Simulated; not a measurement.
# La3Sn7Co2, PBE: a self-consistent calculation at fixed positions

Program: an electronic-structure code (development build), plane waves with its own PAW datasets. The cell is strained, with displaced atoms. It was generated, and needn't be a real material.

## Input

Lengths are in Å, energies in eV and positions fractional. Keys for the starting density, mixing and convergence are left out.

```yaml
crystal:
  lattice:
    - [4.798709, -0.069517, 0.052433]
    - [2.608359, -14.148067, 0.720047]
    - [-0.052547, 0.231277, -4.746643]
  atoms:
    - { symbol: La, position: [0.186063, 0.632994, 0.006762] }
    - { symbol: La, position: [0.813117, 0.364492, 0.998032] }
    - { symbol: Sn, position: [0.077861, 0.821233, 0.483875] }
    - { symbol: Sn, position: [0.904439, 0.182721, 0.501622] }
    - { symbol: La, position: [0.484508, 0.001313, 0.507647] }
    - { symbol: Sn, position: [0.004493, 0.004431, 0.008299] }
    - { symbol: Sn, position: [0.290738, 0.439561, 0.493061] }
    - { symbol: Sn, position: [0.722205, 0.569018, 0.491111] }
    - { symbol: Sn, position: [0.400904, 0.183071, 0.992907] }
    - { symbol: Sn, position: [0.576923, 0.813966, 0.980472] }
    - { symbol: Co, position: [0.369529, 0.256881, 0.497567] }
    - { symbol: Co, position: [0.616489, 0.746124, 0.501745] }
kpoints:
  mp_grid: { grid: [4, 2, 4], shift: [0.5, 0.0, 0.0] }
magnetization:
  spin_polarized: false
scf:
  occupations: { method: fermi_dirac }
  lower_state_search: "off"
hamiltonian:
  pseudopotentials: { kind: paw }
  xc: pbe
basis:
  ecutwfc: 420
```

## Result

- Free energy: -71178.0711 eV per cell, -5931.5059 eV per atom (its zero depends on the PAW datasets)
- Energy extrapolated to zero smearing: -71177.9187 eV per cell
- Valence electrons: 165
- k-points at the start of the run: 16
- Spin: not polarised

Electrons near each atom are the smooth valence density's integral over a sphere (radii in Å: La 1.40, Sn 1.40, Co 1.39). The spheres may overlap, only waves up to 11 Å⁻¹ are summed, and the values aren't ionic charges.

| Atom | Electrons |
|---|---|
| La 1 | 8.15 |
| La 2 | 8.14 |
| Sn 3 | 12.26 |
| Sn 4 | 12.29 |
| La 5 | 8.21 |
| Sn 6 | 12.17 |
| Sn 7 | 12.30 |
| Sn 8 | 12.32 |
| Sn 9 | 12.30 |
| Sn 10 | 12.30 |
| Co 11 | 16.66 |
| Co 12 | 16.76 |

Long-wave Fourier components of the smooth valence density, as its integral over the cell times exp(-iG·r), in electrons:

| h k l | d, Å | Re | Im |
|---|---|---|---|
| 0 1 0 | 14.059 | 6.39 | 0.07 |
| 0 2 0 | 7.029 | -28.6 | -1.11 |
| 1 1 0 | 4.750 | -14.3 | -2.22 |
| 0 0 1 | 4.729 | -34.0 | -0.76 |
| 1 0 0 | 4.707 | -16.6 | -1.99 |
| 0 3 0 | 4.686 | -16.9 | -0.08 |
| 0 1 -1 | 4.620 | 15.0 | -1.88 |
| 0 1 1 | 4.356 | 15.5 | 0.48 |
| 1 2 0 | 4.319 | 26.6 | -1.93 |
| 1 -1 0 | 4.223 | 26.1 | 0.38 |
| 0 2 -1 | 4.113 | 16.9 | 0.56 |
| 0 2 1 | 3.758 | 16.8 | -2.21 |
| 1 3 0 | 3.700 | 14.6 | 2.51 |
| 1 -2 0 | 3.600 | 15.6 | -0.05 |

This state isn't known to be the ground state.
